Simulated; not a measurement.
# Pt4La2, PBEsol: a self-consistent calculation at fixed positions

Program: an electronic-structure code (development build), plane waves with its own PAW datasets. The cell is a known structure type with other elements put in, then strained and with its atoms displaced. It was generated, and needn't be a real material.

## Input

Lengths are in Å, energies in eV and positions fractional. Keys for the starting density, mixing and convergence are left out.

```yaml
crystal:
  lattice:
    - [0.035231, 3.769012, 3.722139]
    - [4.028774, -0.129937, 3.887307]
    - [3.893215, 3.798621, 0.005621]
  atoms:
    - { symbol: Pt, position: [0.577245, 0.619487, 0.620455] }
    - { symbol: Pt, position: [0.116263, 0.618819, 0.585558] }
    - { symbol: Pt, position: [0.602221, 0.651403, 0.120036] }
    - { symbol: Pt, position: [0.691487, 0.101194, 0.591481] }
    - { symbol: La, position: [0.012174, 0.979741, 0.004752] }
    - { symbol: La, position: [0.276834, 0.232855, 0.257662] }
kpoints:
  mp_grid: { grid: [4, 4, 4], shift: [0.0, 0.5, 0.5] }
magnetization:
  spin_polarized: false
scf:
  occupations: { method: fermi_dirac, width: 0.0653 }
  lower_state_search: "off"
hamiltonian:
  pseudopotentials: { kind: paw }
  xc: pbesol
basis:
  ecutwfc: 420
```

## Result

- Free energy: -61863.2622 eV per cell, -10310.5437 eV per atom (its zero depends on the PAW datasets)
- Energy extrapolated to zero smearing: -61863.2483 eV per cell
- Valence electrons: 94
- k-points at the start of the run: 32
- Spin: not polarised

Electrons near each atom are the smooth valence density's integral over a sphere (radii in Å: Pt 1.40, La 1.40). The spheres may overlap, only waves up to 11 Å⁻¹ are summed, and the values aren't ionic charges.

| Atom | Electrons |
|---|---|
| Pt 1 | 17.18 |
| Pt 2 | 17.24 |
| Pt 3 | 17.18 |
| Pt 4 | 17.13 |
| La 5 | 8.38 |
| La 6 | 8.37 |

Long-wave Fourier components of the smooth valence density, as its integral over the cell times exp(-iG·r), in electrons:

| h k l | d, Å | Re | Im |
|---|---|---|---|
| 0 1 0 | 4.627 | -10.3 | 16.8 |
| 1 1 1 | 4.423 | -13.3 | -12.6 |
| 0 0 1 | 4.419 | -17.7 | 8.11 |
| 1 0 0 | 4.369 | -12.8 | 11.7 |
| 0 1 1 | 3.940 | 1.68 | -0.17 |
| 1 0 1 | 3.845 | -4.59 | 0.80 |
| 1 1 0 | 3.797 | 6.25 | 0.81 |
| 1 2 1 | 2.795 | 6.84 | -2.14 |
| 1 -1 0 | 2.786 | 7.37 | 9.38 |
| 0 1 -1 | 2.759 | 6.63 | 1.69 |
| 1 1 2 | 2.719 | 5.42 | 2.26 |
| 1 0 -1 | 2.676 | 4.27 | -2.82 |
| 2 1 1 | 2.648 | 7.63 | -13.6 |
| 0 2 1 | 2.418 | 6.04 | 21.6 |

This state isn't known to be the ground state.
